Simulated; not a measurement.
# Tl3Y3Mg3, BLYP: a self-consistent calculation at fixed positions

Program: an electronic-structure code (development build), plane waves with its own PAW datasets. The cell is a slab in vacuum. It was generated, and needn't be a real material.

## Input

Lengths are in Å, energies in eV and positions fractional. Keys for the starting density, mixing and convergence are left out.

```yaml
crystal:
  lattice:
    - [7.639253, 0.0, 0.0]
    - [3.801147, 8.057898, 0.0]
    - [0.0, 0.0, 14.405117]
  atoms:
    - { symbol: Tl, position: [0.312701, 0.385409, 0.03636] }
    - { symbol: Tl, position: [0.574511, 0.929045, 0.196236] }
    - { symbol: "Y", position: [0.498712, 0.588179, 0.099647] }
    - { symbol: "Y", position: [0.223178, 0.325318, 0.214539] }
    - { symbol: "Y", position: [0.974298, 0.667761, 0.103198] }
    - { symbol: Tl, position: [0.806573, 0.307349, 0.228451] }
    - { symbol: Mg, position: [0.160995, 0.970771, 0.18097] }
    - { symbol: Mg, position: [0.638272, 0.167778, 0.103417] }
    - { symbol: Mg, position: [0.955684, 0.293855, 0.042172] }
kpoints:
  mp_grid: { grid: [3, 3, 1], shift: [0.5, 0.5, 0.0] }
magnetization:
  spin_polarized: false
scf:
  occupations: { method: methfessel_paxton, width: 0.1116 }
  lower_state_search: "off"
hamiltonian:
  pseudopotentials: { kind: paw }
  xc: blyp
basis:
  ecutwfc: 420
```

## Result

- Free energy: -51775.7700 eV per cell, -5752.8633 eV per atom (its zero depends on the PAW datasets)
- Energy extrapolated to zero smearing: -51775.7669 eV per cell
- Valence electrons: 102
- k-points at the start of the run: 5
- Spin: not polarised

Electrons near each atom are the smooth valence density's integral over a sphere (radii in Å: Tl 1.40, Y 1.40, Mg 1.40). The spheres may overlap, only waves up to 11 Å⁻¹ are summed, and the values aren't ionic charges.

| Atom | Electrons |
|---|---|
| Tl 1 | 11.59 |
| Tl 2 | 11.34 |
| Y 3 | 8.78 |
| Y 4 | 8.90 |
| Y 5 | 8.81 |
| Tl 6 | 11.36 |
| Mg 7 | 8.79 |
| Mg 8 | 9.03 |
| Mg 9 | 8.83 |

Long-wave Fourier components of the smooth valence density, as the integral over the cell of the density times exp(-iG·r), in electrons:

| h k l | d, Å | Re | Im |
|---|---|---|---|
| 0 0 1 | 14.405 | 58.7 | -67.4 |
| 0 1 0 | 8.058 | -8.50 | -24.3 |
| 0 0 2 | 7.203 | -8.42 | -57.9 |
| 0 1 1 | 7.032 | -25.2 | -15.5 |
| 0 1 -1 | 7.032 | 1.93 | -10.3 |
| 1 0 0 | 6.909 | -1.59 | -0.67 |
| 1 1 0 | 6.897 | -3.76 | 1.56 |
| 1 0 1 | 6.230 | 1.84 | -1.56 |
| 1 0 -1 | 6.230 | -4.17 | -5.25 |
| 1 1 1 | 6.221 | -5.13 | 9.90 |
| 1 1 -1 | 6.221 | 2.65 | 4.44 |
| 0 1 2 | 5.370 | -22.6 | 0.83 |
| 0 1 -2 | 5.370 | -11.8 | -2.21 |
| 1 0 2 | 4.986 | 2.04 | -2.05 |

This state isn't known to be the ground state.
